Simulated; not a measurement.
# Y2Sb2O8, RPBE: a self-consistent calculation at fixed positions

Program: an electronic-structure code (development build), plane waves with its own PAW datasets. The cell is disordered. It was generated, and needn't be a real material.

## Input

Lengths are in Å, energies in eV and positions fractional. Keys for the starting density, mixing and convergence are left out.

```yaml
crystal:
  lattice:
    - [5.983388, -0.367121, -0.936936]
    - [-0.854535, 4.887185, 0.353032]
    - [-0.267817, -1.623893, 5.812093]
  atoms:
    - { symbol: "Y", position: [0.253931, 0.556628, 0.140958] }
    - { symbol: "Y", position: [0.838161, 0.926137, 0.136173] }
    - { symbol: Sb, position: [0.832665, 0.491836, 0.445442] }
    - { symbol: Sb, position: [0.500226, 0.649429, 0.656192] }
    - { symbol: O, position: [0.278052, 0.202204, 0.416754] }
    - { symbol: O, position: [0.155742, 0.684039, 0.738956] }
    - { symbol: O, position: [0.448077, 0.102494, 0.166131] }
    - { symbol: O, position: [0.073434, 0.240543, 0.680515] }
    - { symbol: O, position: [0.185885, 0.023214, 0.926298] }
    - { symbol: O, position: [0.603585, 0.076027, 0.510144] }
    - { symbol: O, position: [0.283674, 0.028023, 0.657624] }
    - { symbol: O, position: [0.493869, 0.257964, 0.920811] }
kpoints:
  mp_grid: { grid: [3, 4, 3], shift: [0.5, 0.5, 0.5] }
magnetization:
  spin_polarized: false
scf:
  occupations: { method: fermi_dirac, width: 0.0414 }
  lower_state_search: "off"
hamiltonian:
  pseudopotentials: { kind: paw }
  xc: rpbe
basis:
  ecutwfc: 420
```

## Result

- Free energy: -25226.0143 eV per cell, -2102.1679 eV per atom (its zero depends on the PAW datasets)
- Energy extrapolated to zero smearing: -25225.9878 eV per cell
- Valence electrons: 100
- k-points at the start of the run: 18
- Spin: not polarised

Electrons near each atom are the smooth valence density's integral over a sphere (radii in Å: Y 1.40, Sb 1.40, O 0.95). The spheres may overlap, only waves up to 11 Å⁻¹ are summed, and the values aren't ionic charges.

| Atom | Electrons |
|---|---|
| Y 1 | 8.70 |
| Y 2 | 8.77 |
| Sb 3 | 13.07 |
| Sb 4 | 13.04 |
| O 5 | 5.44 |
| O 6 | 5.52 |
| O 7 | 5.39 |
| O 8 | 5.36 |
| O 9 | 5.46 |
| O 10 | 5.43 |
| O 11 | 5.34 |
| O 12 | 5.39 |

Long-wave Fourier components of the smooth valence density, as its integral over the cell times exp(-iG·r), in electrons:

| h k l | d, Å | Re | Im |
|---|---|---|---|
| 0 0 1 | 5.771 | -11.5 | 6.22 |
| 1 0 0 | 5.730 | -9.14 | -11.7 |
| 0 1 0 | 4.686 | -0.04 | -3.37 |
| 1 0 -1 | 4.639 | -9.42 | -4.82 |
| 1 -1 0 | 4.265 | 1.41 | -6.42 |
| 0 1 -1 | 4.162 | 16.3 | 2.27 |
| 1 0 1 | 3.663 | 11.3 | -12.9 |
| 1 -1 1 | 3.510 | 3.53 | 4.06 |
| 1 -1 -1 | 3.356 | 7.66 | -1.69 |
| 0 1 1 | 3.272 | 5.47 | 0.39 |
| 1 1 -1 | 3.241 | -6.59 | 9.99 |
| 1 1 0 | 3.210 | -6.72 | -4.39 |
| 0 0 2 | 2.885 | 2.26 | -13.2 |
| 2 0 0 | 2.865 | -3.97 | 3.31 |

This state isn't known to be the ground state.
